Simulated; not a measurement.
# K2TeCl6, a composed functional: a self-consistent calculation at fixed positions

Program: an electronic-structure code (development build), plane waves with its own PAW datasets. The cell is a known structure type with other elements put in, then strained and with its atoms displaced. It was generated, and needn't be a real material.

## Input

Lengths are in Å, energies in eV and positions fractional. Keys for the starting density, mixing and convergence are left out.

```yaml
crystal:
  lattice:
    - [0.070283, 5.243901, 5.089473]
    - [5.217981, 0.10655, 5.053205]
    - [5.305386, 5.295038, 0.019145]
  atoms:
    - { symbol: K, position: [0.263832, 0.25674, 0.240525] }
    - { symbol: K, position: [0.747444, 0.740838, 0.756525] }
    - { symbol: Te, position: [0.008772, 0.993135, 0.006345] }
    - { symbol: Cl, position: [0.755005, 0.2494, 0.236486] }
    - { symbol: Cl, position: [0.242528, 0.758858, 0.257857] }
    - { symbol: Cl, position: [0.24633, 0.757604, 0.757033] }
    - { symbol: Cl, position: [0.751789, 0.246552, 0.75503] }
    - { symbol: Cl, position: [0.246498, 0.234052, 0.749401] }
    - { symbol: Cl, position: [0.762864, 0.760418, 0.230283] }
kpoints:
  mp_grid: { grid: [3, 3, 3], shift: [0.0, 0.5, 0.0] }
magnetization:
  spin_polarized: false
scf:
  occupations: { method: fermi_dirac }
  lower_state_search: "off"
hamiltonian:
  pseudopotentials: { kind: paw }
  xc: { exchange: rpw86, correlation: none }
basis:
  ecutwfc: 420
```

## Result

- Free energy: -16497.0236 eV per cell, -1833.0026 eV per atom (its zero depends on the PAW datasets)
- Energy extrapolated to zero smearing: -16497.0236 eV per cell
- Valence electrons: 76
- k-points at the start of the run: 14
- Spin: not polarised

Electrons near each atom are the smooth valence density's integral over a sphere (radii in Å: K 1.40, Te 1.40, Cl 1.28). The spheres may overlap, only waves up to 11 Å⁻¹ are summed, and the values aren't ionic charges.

| Atom | Electrons |
|---|---|
| K 1 | 7.76 |
| K 2 | 7.76 |
| Te 3 | 13.90 |
| Cl 4 | 6.18 |
| Cl 5 | 6.17 |
| Cl 6 | 6.18 |
| Cl 7 | 6.15 |
| Cl 8 | 6.22 |
| Cl 9 | 6.22 |

Long-wave Fourier components of the smooth valence density, as its integral over the cell times exp(-iG·r), in electrons:

| h k l | d, Å | Re | Im |
|---|---|---|---|
| 1 1 1 | 6.039 | 15.5 | -0.60 |
| 0 0 1 | 6.009 | 15.4 | -0.41 |
| 1 0 0 | 5.935 | 13.8 | -0.67 |
| 0 1 0 | 5.878 | 14.2 | 0.52 |
| 0 1 1 | 5.225 | 9.92 | 0.09 |
| 1 0 1 | 5.214 | 9.84 | -0.02 |
| 1 1 0 | 5.061 | 9.98 | 0.08 |
| 1 1 2 | 3.748 | 13.5 | 0.53 |
| 2 1 1 | 3.652 | 13.2 | -1.86 |
| 1 0 -1 | 3.642 | 13.4 | 0.87 |
| 1 -1 0 | 3.636 | 13.3 | -2.43 |
| 1 2 1 | 3.629 | 13.4 | -1.07 |
| 0 1 -1 | 3.612 | 13.3 | 0.69 |
| 2 1 2 | 3.171 | 10.2 | -1.31 |

This state isn't known to be the ground state.
